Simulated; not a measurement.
# Co3B2Ce, r2SCAN: a self-consistent calculation at fixed positions

Program: an electronic-structure code (development build), plane waves with its own PAW datasets. The cell is strained, with displaced atoms. It was generated, and needn't be a real material.

## Input

Lengths are in Å, energies in eV and positions fractional. Keys for the starting density, mixing and convergence are left out.

```yaml
crystal:
  lattice:
    - [5.06388203, -0.00416283, -0.00335812]
    - [-2.53554613, 4.39313393, -0.0019249]
    - [-0.0020158, -0.00249805, 3.04139033]
  atoms:
    - { symbol: Co, position: [0.49322884, 0.99417968, 0.49942221] }
    - { symbol: Co, position: [0.50316305, 0.50472158, 0.4941754] }
    - { symbol: Co, position: [0.01226903, 0.5174008, 0.49832676] }
    - { symbol: B, position: [0.32306991, 0.65594609, 0.00446957] }
    - { symbol: B, position: [0.65326447, 0.32938889, 0.0033631] }
    - { symbol: Ce, position: [0.99981729, 0.00239851, 0.99970946] }
kpoints:
  mp_grid: { grid: [4, 4, 6], shift: [0.0, 0.0, 0.0] }
magnetization:
  spin_polarized: false
scf:
  occupations: { method: gaussian, width: 0.0111 }
  lower_state_search: "off"
hamiltonian:
  pseudopotentials: { kind: paw }
  xc: r2scan
basis:
  ecutwfc: 500
```

## Result

- Free energy: -22299.5896 eV per cell, -3716.5983 eV per atom (its zero depends on the PAW datasets)
- Energy extrapolated to zero smearing: -22299.5893 eV per cell
- Valence electrons: 69
- k-points at the start of the run: 52
- Spin: not polarised

Electrons near each atom are the smooth valence density's integral over a sphere (radii in Å: Co 1.39, B 1.15, Ce 1.40). The spheres may overlap, only waves up to 11 Å⁻¹ are summed, and the values aren't ionic charges.

| Atom | Electrons |
|---|---|
| Co 1 | 17.31 |
| Co 2 | 17.36 |
| Co 3 | 17.33 |
| B 4 | 3.00 |
| B 5 | 2.90 |
| Ce 6 | 9.43 |

Long-wave Fourier components of the smooth valence density, as its integral over the cell times exp(-iG·r), in electrons:

| h k l | d, Å | Re | Im |
|---|---|---|---|
| 0 1 0 | 4.391 | -9.31 | 2.37 |
| 1 -1 0 | 4.390 | -9.19 | -0.36 |
| 1 0 0 | 4.384 | -9.38 | -1.63 |
| 0 0 1 | 3.041 | -30.7 | -0.72 |
| 1 -2 0 | 2.536 | -6.50 | 1.57 |
| 1 1 0 | 2.533 | -6.21 | 0.89 |
| 2 -1 0 | 2.532 | -6.42 | 1.47 |
| 0 1 -1 | 2.502 | 13.3 | -2.62 |
| 1 0 -1 | 2.501 | 13.5 | 0.69 |
| 1 -1 -1 | 2.500 | 13.5 | 0.58 |
| 1 -1 1 | 2.500 | 13.5 | 0.13 |
| 0 1 1 | 2.498 | 13.4 | -1.55 |
| 1 0 1 | 2.497 | 13.4 | 1.44 |
| 0 2 0 | 2.196 | 32.1 | -2.23 |

This state isn't known to be the ground state.
